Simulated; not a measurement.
# Yb2Ag6, PBE: a self-consistent calculation at fixed positions

Program: an electronic-structure code (development build), plane waves with its own PAW datasets. The cell is a known structure type with other elements put in, at an estimated volume. It was generated, and needn't be a real material.

## Input

Lengths are in Å, energies in eV and positions fractional. Keys for the starting density, mixing and convergence are left out.

```yaml
crystal:
  lattice:
    - [6.02567505, 0.0, 0.0]
    - [0.0, 4.96563973, 0.0]
    - [0.0, 0.0, 5.11577746]
  atoms:
    - { symbol: Yb, position: [0.0, 0.0, 0.655] }
    - { symbol: Yb, position: [0.5, 0.5, 0.345] }
    - { symbol: Ag, position: [0.25, 0.0, 0.155] }
    - { symbol: Ag, position: [0.75, 0.0, 0.155] }
    - { symbol: Ag, position: [0.75, 0.5, 0.845] }
    - { symbol: Ag, position: [0.25, 0.5, 0.845] }
    - { symbol: Ag, position: [0.0, 0.5, 0.345] }
    - { symbol: Ag, position: [0.5, 0.0, 0.655] }
kpoints:
  mp_grid: { grid: [3, 4, 4], shift: [0.0, 0.5, 0.0] }
magnetization:
  spin_polarized: true
scf:
  occupations: { method: fermi_dirac }
hamiltonian:
  pseudopotentials: { kind: paw }
  xc: pbe
basis:
  ecutwfc: 420
```

## Result

- Free energy: -73134.9315 eV per cell, -9141.8664 eV per atom (its zero depends on the PAW datasets)
- Energy extrapolated to zero smearing: -73134.7862 eV per cell
- Valence electrons: 162
- k-points at the start of the run: 12
- Spin: collinear, with every site's spin moment under 0.01 μB

Electrons near each atom are the smooth valence density's integral over a sphere (radii in Å: Yb 1.40, Ag 1.40). The spheres may overlap, only waves up to 11 Å⁻¹ are summed, and the values aren't ionic charges.

| Atom | Electrons |
|---|---|
| Yb 1 | 22.13 |
| Yb 2 | 22.13 |
| Ag 3 | 18.13 |
| Ag 4 | 18.13 |
| Ag 5 | 18.13 |
| Ag 6 | 18.13 |
| Ag 7 | 18.13 |
| Ag 8 | 18.13 |

Long-wave Fourier components of the smooth valence density, as its integral over the cell times exp(-iG·r), in electrons:

| h k l | d, Å | Re | Im |
|---|---|---|---|
| 0 0 1 | 5.116 | -4.78 | 0.00 |
| 1 0 1 | 3.900 | 0.00 | 6.57 |
| 1 0 -1 | 3.900 | 0.00 | -6.57 |
| 1 1 0 | 3.832 | 7.91 | 0.00 |
| 1 -1 0 | 3.832 | 7.91 | 0.00 |
| 0 1 1 | 3.563 | 0.00 | 6.37 |
| 0 1 -1 | 3.563 | 0.00 | -6.37 |
| 1 1 1 | 3.067 | -4.26 | 0.00 |
| 1 1 -1 | 3.067 | -4.26 | 0.00 |
| 1 -1 1 | 3.067 | -4.26 | 0.00 |
| 1 -1 -1 | 3.067 | -4.26 | 0.00 |
| 2 0 0 | 3.013 | 7.68 | 0.00 |
| 2 0 1 | 2.596 | -54.5 | 0.00 |
| 2 0 -1 | 2.596 | -54.5 | 0.00 |

This state isn't known to be the ground state.
